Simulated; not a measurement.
# Cu4Sb4S8, r2SCAN: a self-consistent calculation at fixed positions

Program: an electronic-structure code (development build), plane waves with its own PAW datasets. The cell is a slab in vacuum. It was generated, and needn't be a real material.

## Input

Lengths are in Å, energies in eV and positions fractional. Keys for the starting density, mixing and convergence are left out.

```yaml
crystal:
  lattice:
    - [3.625348, 0.0, 0.0]
    - [0.028564, 14.558446, 0.0]
    - [0.0, 0.0, 18.513656]
  atoms:
    - { symbol: Cu, position: [0.759694, 0.177362, 0.089109] }
    - { symbol: Cu, position: [0.189358, 0.67745, 0.080713] }
    - { symbol: Cu, position: [0.739663, 0.334256, 0.244276] }
    - { symbol: Cu, position: [0.229317, 0.822919, 0.250273] }
    - { symbol: Sb, position: [0.1621, 0.075764, 0.241878] }
    - { symbol: Sb, position: [0.738791, 0.572277, 0.253165] }
    - { symbol: Sb, position: [0.262411, 0.445112, 0.072947] }
    - { symbol: Sb, position: [0.706683, 0.936084, 0.076925] }
    - { symbol: S, position: [0.2839, 0.096095, 0.038013] }
    - { symbol: S, position: [0.70898, 0.587725, 0.121565] }
    - { symbol: S, position: [0.157106, 0.410056, 0.206137] }
    - { symbol: S, position: [0.684932, 0.91771, 0.281271] }
    - { symbol: S, position: [0.716047, 0.192446, 0.203525] }
    - { symbol: S, position: [0.178675, 0.689413, 0.290244] }
    - { symbol: S, position: [0.749618, 0.324485, 0.033129] }
    - { symbol: S, position: [0.221748, 0.823293, 0.119651] }
kpoints:
  mp_grid: { grid: [5, 2, 1], shift: [0.5, 0.5, 0.0] }
magnetization:
  spin_polarized: false
scf:
  occupations: { method: fermi_dirac, width: 0.0211 }
  lower_state_search: "off"
hamiltonian:
  pseudopotentials: { kind: paw }
  xc: r2scan
basis:
  ecutwfc: 500
```

## Result

- Free energy: -59766.8897 eV per cell, -3735.4306 eV per atom (its zero depends on the PAW datasets)
- Energy extrapolated to zero smearing: -59766.8756 eV per cell
- Valence electrons: 184
- k-points at the start of the run: 5
- Spin: not polarised

Electrons near each atom are the smooth valence density's integral over a sphere (radii in Å: Cu 1.40, Sb 1.40, S 1.32). The spheres may overlap, only waves up to 11 Å⁻¹ are summed, and the values aren't ionic charges.

| Atom | Electrons |
|---|---|
| Cu 1 | 18.73 |
| Cu 2 | 18.48 |
| Cu 3 | 18.85 |
| Cu 4 | 18.80 |
| Sb 5 | 12.87 |
| Sb 6 | 12.99 |
| Sb 7 | 12.91 |
| Sb 8 | 12.85 |
| S 9 | 5.19 |
| S 10 | 5.45 |
| S 11 | 5.59 |
| S 12 | 5.22 |
| S 13 | 5.56 |
| S 14 | 5.45 |
| S 15 | 5.23 |
| S 16 | 5.41 |

Long-wave Fourier components of the smooth valence density, as its integral over the cell times exp(-iG·r), in electrons:

| h k l | d, Å | Re | Im |
|---|---|---|---|
| 0 0 1 | 18.514 | 80.4 | -133 |
| 0 1 0 | 14.558 | -1.62 | 0.58 |
| 0 1 1 | 11.444 | 2.91 | -4.97 |
| 0 1 -1 | 11.444 | -4.57 | -8.31 |
| 0 0 2 | 9.257 | -39.0 | -73.6 |
| 0 1 2 | 7.811 | -4.27 | -3.78 |
| 0 1 -2 | 7.811 | 6.93 | -7.35 |
| 0 2 0 | 7.279 | -11.1 | -0.76 |
| 0 2 1 | 6.774 | 0.29 | 0.70 |
| 0 2 -1 | 6.774 | -7.59 | -18.5 |
| 0 0 3 | 6.171 | -0.05 | 0.73 |
| 0 2 2 | 5.722 | -4.90 | -9.47 |
| 0 2 -2 | 5.722 | 16.0 | -20.1 |
| 0 1 3 | 5.682 | 2.71 | 4.42 |

This state isn't known to be the ground state.
